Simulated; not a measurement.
# RhC2O2, a composed functional: a self-consistent calculation at fixed positions

Program: an electronic-structure code (development build), plane waves with its own PAW datasets. The system is an isolated atom, molecule or cluster in a periodic box.

## Input

Lengths are in Å, energies in eV and positions fractional. Keys for the starting density, mixing and convergence are left out.

```yaml
crystal:
  lattice:
    - [15.847518, 0.0, 0.0]
    - [0.0, 15.847518, 0.0]
    - [0.0, 0.0, 15.847518]
  atoms:
    - { symbol: Rh, position: [0.5, 0.5, 0.5], spin: -0.19 }
    - { symbol: C, position: [0.608428044, 0.5, 0.575219844] }
    - { symbol: O, position: [0.668051979, 0.5, 0.616582787] }
    - { symbol: C, position: [0.391571956, 0.5, 0.575219844] }
    - { symbol: O, position: [0.331948021, 0.5, 0.616582787] }
kpoints:
  mp_grid: { grid: [1, 1, 1], shift: [0.0, 0.0, 0.0] }
magnetization:
  spin_polarized: true
scf:
  occupations: { method: fermi_dirac }
  lower_state_search: "off"
hamiltonian:
  pseudopotentials: { kind: paw }
  xc: { exchange: r2scan, correlation: pbe }
basis:
  ecutwfc: 500
```

## Result

- Free energy: -8049.4664 eV per cell, -1609.8933 eV per atom (its zero depends on the PAW datasets)
- Valence electrons: 37
- Spin: collinear
- Total spin moment of the cell: about -1.0 μB

Electrons near each atom are the smooth valence density's integral over a sphere (radii in Å: Rh 1.40, C 1.06, O 0.95). The spheres may overlap, only waves up to 11 Å⁻¹ are summed, and the values aren't ionic charges. The spin moments are the program's own, from other spheres that don't overlap.

| Atom | Electrons | Spin moment, μB |
|---|---|---|
| Rh 1 | 16.09 | -0.66 |
| C 2 | 4.76 | -0.01 |
| O 3 | 6.01 | 0.00 |
| C 4 | 4.76 | -0.01 |
| O 5 | 6.01 | 0.00 |

Long-wave Fourier components of the smooth valence density, as its integral over the cell times exp(-iG·r), in electrons:

| h k l | d, Å | Re | Im |
|---|---|---|---|
| 0 0 1 | 15.848 | -32.4 | 11.6 |
| 0 1 0 | 15.848 | -36.3 | 0.00 |
| 1 0 0 | 15.848 | -28.5 | 0.00 |
| 0 1 1 | 11.206 | 31.9 | -11.5 |
| 0 1 -1 | 11.206 | 31.9 | 11.5 |
| 1 0 1 | 11.206 | 25.9 | -6.65 |
| 1 0 -1 | 11.206 | 25.9 | 6.65 |
| 1 1 0 | 11.206 | 28.0 | 0.00 |
| 1 -1 0 | 11.206 | 28.0 | 0.00 |
| 1 1 1 | 9.150 | -25.4 | 6.53 |
| 1 1 -1 | 9.150 | -25.4 | -6.53 |
| 1 -1 1 | 9.150 | -25.4 | 6.53 |
| 1 -1 -1 | 9.150 | -25.4 | -6.53 |
| 0 0 2 | 7.924 | 21.3 | -17.5 |

This state isn't known to be the ground state.
